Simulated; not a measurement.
# V2Ti2O6, PBE +U: a self-consistent calculation at fixed positions

Program: an electronic-structure code (development build), plane waves with its own PAW datasets. The cell is a known structure type with other elements put in, at an estimated volume. It was generated, and needn't be a real material.

## Input

Lengths are in Å, energies in eV and positions fractional. Keys for the starting density, mixing and convergence are left out.

```yaml
crystal:
  lattice:
    - [5.14053548, 0.0, 0.0]
    - [-2.57026774, 4.4518346, 0.0]
    - [0.0, -2.96788578, 4.74105659]
  atoms:
    - { symbol: V, position: [0.35732, 0.71464, 0.07196], spin: 2.0 }
    - { symbol: V, position: [0.64268, 0.28536, 0.92804], spin: 2.0 }
    - { symbol: Ti, position: [0.14748, 0.29496, 0.44244], spin: 1.0 }
    - { symbol: Ti, position: [0.85252, 0.70504, 0.55756], spin: 1.0 }
    - { symbol: O, position: [0.56342, 0.51441, 0.73425] }
    - { symbol: O, position: [0.21984, 0.78326, 0.73425] }
    - { symbol: O, position: [0.95099, 0.17083, 0.73425] }
    - { symbol: O, position: [0.43658, 0.48559, 0.26575] }
    - { symbol: O, position: [0.78016, 0.21674, 0.26575] }
    - { symbol: O, position: [0.04901, 0.82917, 0.26575] }
kpoints:
  mp_grid: { grid: [4, 5, 4], shift: [0.5, 0.5, 0.5] }
magnetization:
  spin_polarized: true
scf:
  occupations: { method: fermi_dirac }
hamiltonian:
  pseudopotentials: { kind: paw }
  xc: pbe
  hubbard:
    projectors: all-electron-ortho-atomic
    sites: [{ species: Ti, l: d, u_eff: 1.22 }]
basis:
  ecutwfc: 420
```

## Result

- Free energy: -14237.1902 eV per cell, -1423.7190 eV per atom (its zero depends on the PAW datasets)
- Energy extrapolated to zero smearing: -14237.1650 eV per cell
- Valence electrons: 86
- k-points at the start of the run: 40 (the crystal's symmetry wasn't imposed)
- Spin: collinear
- Total spin moment of the cell: about 0.0 μB

Electrons near each atom are the smooth valence density's integral over a sphere (radii in Å: V 1.40, Ti 1.40, O 0.95). The spheres may overlap, only waves up to 11 Å⁻¹ are summed, and the values aren't ionic charges. The spin moments are the program's own, from other spheres that don't overlap.

| Atom | Electrons | Spin moment, μB |
|---|---|---|
| V 1 | 12.19 | -1.86 |
| V 2 | 12.19 | 1.86 |
| Ti 3 | 11.92 | -0.03 |
| Ti 4 | 11.92 | 0.03 |
| O 5 | 5.75 | 0.00 |
| O 6 | 5.75 | 0.00 |
| O 7 | 5.75 | 0.00 |
| O 8 | 5.75 | 0.00 |
| O 9 | 5.75 | 0.00 |
| O 10 | 5.75 | 0.00 |

Long-wave Fourier components of the smooth valence density, as its integral over the cell times exp(-iG·r), in electrons:

| h k l | d, Å | Re | Im |
|---|---|---|---|
| 0 0 1 | 4.741 | -1.78 | 0.00 |
| 1 0 0 | 4.249 | 0.42 | 0.00 |
| 1 -1 0 | 4.249 | 0.42 | 0.00 |
| 0 1 -1 | 4.249 | 0.42 | 0.00 |
| 0 1 0 | 3.773 | -12.0 | 0.00 |
| 1 0 -1 | 3.773 | -12.0 | 0.00 |
| 1 -1 1 | 3.773 | -12.0 | 0.00 |
| 1 0 1 | 2.778 | -23.3 | 0.00 |
| 1 -1 -1 | 2.778 | -23.3 | 0.00 |
| 0 1 -2 | 2.778 | -23.3 | 0.00 |
| 1 1 -1 | 2.570 | 15.9 | 0.00 |
| 1 -2 1 | 2.570 | 15.9 | 0.00 |
| 2 -1 0 | 2.570 | 15.9 | 0.00 |
| 0 1 1 | 2.397 | 1.05 | 0.00 |

This state isn't known to be the ground state.
